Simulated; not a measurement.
# LaO6Ba2Ru, a composed functional: a self-consistent calculation at fixed positions

Program: an electronic-structure code (development build), plane waves with its own PAW datasets. The cell is strained, with displaced atoms. It was generated, and needn't be a real material.

## Input

Lengths are in Å, energies in eV and positions fractional. Keys for the starting density, mixing and convergence are left out.

```yaml
crystal:
  lattice:
    - [2.99416, 3.121922, 4.451972]
    - [3.051935, -3.112982, 4.422617]
    - [6.175662, -0.054269, -0.055815]
  atoms:
    - { symbol: La, position: [0.504365, 0.494315, 0.000507] }
    - { symbol: O, position: [0.21543, 0.746477, 0.296837] }
    - { symbol: O, position: [0.793036, 0.248483, 0.699161] }
    - { symbol: O, position: [0.792888, 0.250165, 0.236582] }
    - { symbol: O, position: [0.207653, 0.751855, 0.757837] }
    - { symbol: Ba, position: [0.74978, 0.739761, 0.251011] }
    - { symbol: Ba, position: [0.238207, 0.265756, 0.744145] }
    - { symbol: Ru, position: [0.991887, 0.00823, 0.488981] }
    - { symbol: O, position: [0.262107, 0.18714, 0.272573] }
    - { symbol: O, position: [0.726938, 0.815495, 0.719311] }
kpoints:
  mp_grid: { grid: [4, 4, 4], shift: [0.5, 0.0, 0.0] }
magnetization:
  spin_polarized: false
scf:
  occupations: { method: gaussian, width: 0.0106 }
  lower_state_search: "off"
hamiltonian:
  pseudopotentials: { kind: paw }
  xc: { exchange: slater, correlation: pbe }
basis:
  ecutwfc: 420
```

## Result

- Free energy: -26443.1000 eV per cell, -2644.3100 eV per atom (its zero depends on the PAW datasets)
- Energy extrapolated to zero smearing: -26443.0997 eV per cell
- Valence electrons: 83
- k-points at the start of the run: 32
- Spin: not polarised

Electrons near each atom are the smooth valence density's integral over a sphere (radii in Å: La 1.40, O 0.95, Ba 1.40, Ru 1.40). The spheres may overlap, only waves up to 11 Å⁻¹ are summed, and the values aren't ionic charges.

| Atom | Electrons |
|---|---|
| La 1 | 8.35 |
| O 2 | 5.52 |
| O 3 | 5.52 |
| O 4 | 5.57 |
| O 5 | 5.50 |
| Ba 6 | 7.27 |
| Ba 7 | 7.28 |
| Ru 8 | 15.39 |
| O 9 | 5.51 |
| O 10 | 5.50 |

Long-wave Fourier components of the smooth valence density, as the integral over the cell of the density times exp(-iG·r), in electrons:

| h k l | d, Å | Re | Im |
|---|---|---|---|
| 1 0 0 | 5.139 | 10.4 | 0.72 |
| 0 0 1 | 5.134 | -10.2 | -0.95 |
| 0 1 0 | 5.084 | 8.77 | -0.90 |
| 1 1 1 | 5.023 | -9.93 | -0.92 |
| 1 1 0 | 4.464 | 17.7 | -0.65 |
| 0 1 1 | 4.426 | -18.1 | -0.46 |
| 1 0 1 | 4.348 | -17.5 | -0.95 |
| 1 0 -1 | 3.183 | -13.4 | 0.05 |
| 0 1 -1 | 3.128 | -13.1 | 0.73 |
| 1 -1 0 | 3.117 | 11.4 | 1.79 |
| 1 2 1 | 3.105 | -13.1 | 0.00 |
| 2 1 1 | 3.102 | -12.7 | -0.51 |
| 1 1 2 | 3.087 | 12.4 | 2.02 |
| 1 1 -1 | 2.706 | -2.75 | 0.68 |

This state isn't known to be the ground state.
